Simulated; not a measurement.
# Pb2RuTeO6, HSE06: a self-consistent calculation at fixed positions

Program: an electronic-structure code (development build), plane waves with its own PAW datasets. The cell is a known structure type with other elements put in, at an estimated volume. It was generated, and needn't be a real material.

## Input

Lengths are in Å, energies in eV and positions fractional. Keys for the starting density, mixing and convergence are left out.

```yaml
crystal:
  lattice:
    - [-2.816505, 2.816505, 3.981944]
    - [2.816505, -2.816505, 3.981944]
    - [2.816505, 2.816505, -3.981944]
  atoms:
    - { symbol: Pb, position: [0.25, 0.75, 0.5] }
    - { symbol: Pb, position: [0.75, 0.25, 0.5] }
    - { symbol: Ru, position: [0.0, 0.0, 0.0] }
    - { symbol: Te, position: [0.5, 0.5, 0.0] }
    - { symbol: O, position: [0.26145, 0.26145, 0.5229] }
    - { symbol: O, position: [0.26145, 0.73855, 0.0] }
    - { symbol: O, position: [0.73855, 0.73855, 0.4771] }
    - { symbol: O, position: [0.73855, 0.26145, 0.0] }
    - { symbol: O, position: [0.2596, 0.2596, 0.0] }
    - { symbol: O, position: [0.7404, 0.7404, 0.0] }
kpoints:
  mp_grid: { grid: [2, 2, 3], shift: [0, 0, 0] }
magnetization:
  spin_polarized: false
scf:
  occupations: { method: fermi_dirac }
hamiltonian:
  pseudopotentials: { kind: paw }
  xc: hse06
basis:
  ecutwfc: 420
```

## Result

The hybrid ran on the mesh above. Its free energy and density were then corrected to a 4×4×5 mesh, by adding the change that a PBE run showed between the two meshes.

- Free energy: -40080.4885 eV per cell, -4008.0489 eV per atom (its zero depends on the PAW datasets)
- Valence electrons: 96
- k-points at the start of the run: 6
- Spin: not polarised

Electrons near each atom are the smooth valence density's integral over a sphere (radii in Å: Pb 1.40, Ru 1.40, Te 1.40, O 0.95). The spheres may overlap, only waves up to 11 Å⁻¹ are summed, and the values aren't ionic charges.

| Atom | Electrons |
|---|---|
| Pb 1 | 11.72 |
| Pb 2 | 11.72 |
| Ru 3 | 15.39 |
| Te 4 | 15.53 |
| O 5 | 5.80 |
| O 6 | 5.80 |
| O 7 | 5.80 |
| O 8 | 5.80 |
| O 9 | 5.80 |
| O 10 | 5.80 |

Long-wave Fourier components of the smooth valence density, as its integral over the cell times exp(-iG·r), in electrons:

| h k l | d, Å | Re | Im |
|---|---|---|---|
| 0 1 0 | 4.599 | -1.57 | 0.00 |
| 0 1 -1 | 4.599 | -1.57 | 0.00 |
| 1 0 0 | 4.599 | -1.57 | 0.00 |
| 1 0 -1 | 4.599 | -1.57 | 0.00 |
| 0 0 1 | 3.983 | 14.6 | 0.00 |
| 1 -1 0 | 3.983 | 14.5 | 0.00 |
| 1 1 -1 | 3.982 | 14.5 | 0.00 |
| 1 -1 1 | 2.817 | 23.1 | 0.00 |
| 1 -1 -1 | 2.817 | 23.1 | 0.00 |
| 0 2 -1 | 2.816 | 23.1 | 0.00 |
| 1 1 0 | 2.816 | 23.1 | 0.00 |
| 1 1 -2 | 2.816 | 23.1 | 0.00 |
| 2 0 -1 | 2.816 | 23.1 | 0.00 |
| 0 1 1 | 2.402 | 0.85 | 0.00 |

This state isn't known to be the ground state.
